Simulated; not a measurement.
# SrDy2CoO5, RPBE +U: a self-consistent calculation at fixed positions

Program: an electronic-structure code (development build), plane waves with its own PAW datasets. The cell is a known structure type with other elements put in, then strained and with its atoms displaced. It was generated, and needn't be a real material.

## Input

Lengths are in Å, energies in eV and positions fractional. Keys for the starting density, mixing and convergence are left out.

```yaml
crystal:
  lattice:
    - [0.031036, 5.639862, -0.211977]
    - [3.707585, 0.0201, -0.021429]
    - [1.902164, 3.040459, -5.553335]
  atoms:
    - { symbol: Sr, position: [0.001547, 0.995742, 0.00238] }
    - { symbol: Dy, position: [0.694205, 0.212899, 0.586178], spin: 5.0 }
    - { symbol: Dy, position: [0.296105, 0.807258, 0.406187], spin: 5.0 }
    - { symbol: Co, position: [0.494956, 0.490248, 0.001477], spin: 3.0 }
    - { symbol: O, position: [0.495078, 0.994269, 0.006841] }
    - { symbol: O, position: [0.113522, 0.356137, 0.295981] }
    - { symbol: O, position: [0.585546, 0.347925, 0.302529] }
    - { symbol: O, position: [0.899957, 0.659582, 0.697606] }
    - { symbol: O, position: [0.40431, 0.638595, 0.700811] }
kpoints:
  mp_grid: { grid: [4, 5, 4], shift: [0.5, 0.5, 0.0] }
magnetization:
  spin_polarized: true
  magnetic_field: -244.57
scf:
  occupations: { method: fermi_dirac }
hamiltonian:
  pseudopotentials: { kind: paw }
  xc: rpbe
  hubbard:
    projectors: all-electron-ortho-atomic
    sites:
      - { species: Co, l: d, u_eff: 3.75 }
      - { species: Dy, l: f, u_eff: 7.41 }
total_charge: 1
basis:
  ecutwfc: 420
```

## Result

- Free energy: -32782.2643 eV per cell, -3642.4738 eV per atom (its zero depends on the PAW datasets)
- Energy extrapolated to zero smearing: -32782.2342 eV per cell
- Valence electrons: 96
- k-points at the start of the run: 40
- Spin: collinear
- Total spin moment of the cell: about -12.1 μB

Electrons near each atom are the smooth valence density's integral over a sphere (radii in Å: Sr 1.40, Dy 1.40, Co 1.39, O 0.95). The spheres may overlap, only waves up to 11 Å⁻¹ are summed, and the values aren't ionic charges. The spin moments are the program's own, from other spheres that don't overlap.

| Atom | Electrons | Spin moment, μB |
|---|---|---|
| Sr 1 | 7.96 | 0.00 |
| Dy 2 | 17.98 | -4.88 |
| Dy 3 | 18.11 | -4.85 |
| Co 4 | 17.17 | -2.00 |
| O 5 | 5.82 | 0.02 |
| O 6 | 5.71 | 0.06 |
| O 7 | 5.70 | 0.03 |
| O 8 | 5.70 | 0.07 |
| O 9 | 5.68 | 0.04 |

Long-wave Fourier components of the smooth valence density, as its integral over the cell times exp(-iG·r), in electrons:

| h k l | d, Å | Re | Im |
|---|---|---|---|
| 0 0 1 | 5.425 | -7.10 | -1.20 |
| 1 0 1 | 5.158 | -21.8 | -0.47 |
| 1 0 0 | 4.847 | -24.0 | -1.69 |
| 0 1 1 | 3.520 | -7.03 | -0.97 |
| 0 1 0 | 3.496 | -6.61 | -0.96 |
| 1 0 2 | 3.153 | 7.19 | 1.39 |
| 1 1 1 | 3.111 | -12.6 | 1.19 |
| 1 -1 0 | 3.081 | -11.5 | -2.92 |
| 1 0 -1 | 2.942 | 8.03 | -0.98 |
| 2 0 1 | 2.814 | 27.0 | 2.71 |
| 1 1 2 | 2.760 | 32.2 | 0.39 |
| 1 -1 1 | 2.717 | 31.2 | 2.29 |
| 0 0 2 | 2.712 | 16.2 | -0.36 |
| 1 -1 -1 | 2.643 | 29.9 | 0.92 |

This state isn't known to be the ground state. An open f shell has many self-consistent states, and a run often ends in a higher one.
